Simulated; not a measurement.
# PbBSc3F4P2N2, a composed functional: a self-consistent calculation at fixed positions

Program: an electronic-structure code (development build), plane waves with its own PAW datasets. The cell is a stack of two films. It was generated, and needn't be a real material.

## Input

Lengths are in Å, energies in eV and positions fractional. Keys for the starting density, mixing and convergence are left out.

```yaml
crystal:
  lattice:
    - [5.114752, -0.123033, -0.048434]
    - [0.119869, -4.708361, -0.071295]
    - [-0.097803, 0.147766, 9.742935]
  atoms:
    - { symbol: Pb, position: [0.368311, 0.409054, 0.119791] }
    - { symbol: B, position: [0.850264, 0.886982, 0.328159] }
    - { symbol: Sc, position: [0.364651, 0.875913, 0.328043] }
    - { symbol: Sc, position: [0.872064, 0.886621, 0.107168] }
    - { symbol: Sc, position: [0.871995, 0.385978, 0.319653] }
    - { symbol: F, position: [0.13825, 0.206342, 0.903713] }
    - { symbol: F, position: [0.996102, 0.678602, 0.575175] }
    - { symbol: F, position: [0.75673, 0.184727, 0.769213] }
    - { symbol: F, position: [0.345672, 0.687572, 0.689242] }
    - { symbol: P, position: [0.867389, 0.241057, 0.918485] }
    - { symbol: P, position: [0.266136, 0.760789, 0.545538] }
    - { symbol: "N", position: [0.30645, 0.055208, 0.520592] }
    - { symbol: "N", position: [0.836666, 0.547702, 0.939725] }
kpoints:
  mp_grid: { grid: [4, 4, 2], shift: [0.0, 0.5, 0.5] }
magnetization:
  spin_polarized: false
scf:
  occupations: { method: fermi_dirac, width: 0.0117 }
  lower_state_search: "off"
hamiltonian:
  pseudopotentials: { kind: paw }
  xc: { exchange: { b88: 0.37, pbe: 0.63 }, correlation: pbe }
basis:
  ecutwfc: 420
```

## Result

- Free energy: -24005.5281 eV per cell, -1846.5791 eV per atom (its zero depends on the PAW datasets)
- Energy extrapolated to zero smearing: -24005.5256 eV per cell
- Valence electrons: 98
- k-points at the start of the run: 16
- Spin: not polarised

Electrons near each atom are the smooth valence density's integral over a sphere (radii in Å: Pb 1.40, B 1.15, Sc 1.40, F 0.96, P 1.39, N 1.02). The spheres may overlap, only waves up to 11 Å⁻¹ are summed, and the values aren't ionic charges.

| Atom | Electrons |
|---|---|
| Pb 1 | 12.04 |
| B 2 | 2.68 |
| Sc 3 | 9.93 |
| Sc 4 | 9.71 |
| Sc 5 | 9.51 |
| F 6 | 7.00 |
| F 7 | 6.91 |
| F 8 | 6.82 |
| F 9 | 6.89 |
| P 10 | 9.86 |
| P 11 | 9.74 |
| N 12 | 5.22 |
| N 13 | 5.16 |

Long-wave Fourier components of the smooth valence density, as its integral over the cell times exp(-iG·r), in electrons:

| h k l | d, Å | Re | Im |
|---|---|---|---|
| 0 0 1 | 9.738 | 4.12 | -10.0 |
| 1 0 0 | 5.109 | 10.0 | -4.88 |
| 0 0 2 | 4.869 | -2.09 | -2.64 |
| 0 1 0 | 4.703 | -1.57 | 1.37 |
| 1 0 -1 | 4.559 | 3.81 | 6.68 |
| 1 0 1 | 4.491 | 3.83 | 13.1 |
| 0 1 -1 | 4.285 | -7.80 | -16.1 |
| 0 1 1 | 4.186 | -2.54 | -15.9 |
| 1 0 -2 | 3.558 | 15.3 | -12.2 |
| 1 1 0 | 3.548 | 5.54 | -2.74 |
| 1 0 2 | 3.493 | -0.96 | -0.30 |
| 0 1 -2 | 3.434 | -14.0 | -2.47 |
| 1 -1 0 | 3.378 | -7.03 | 0.65 |
| 1 1 -1 | 3.372 | -1.64 | 2.66 |

This state isn't known to be the ground state.
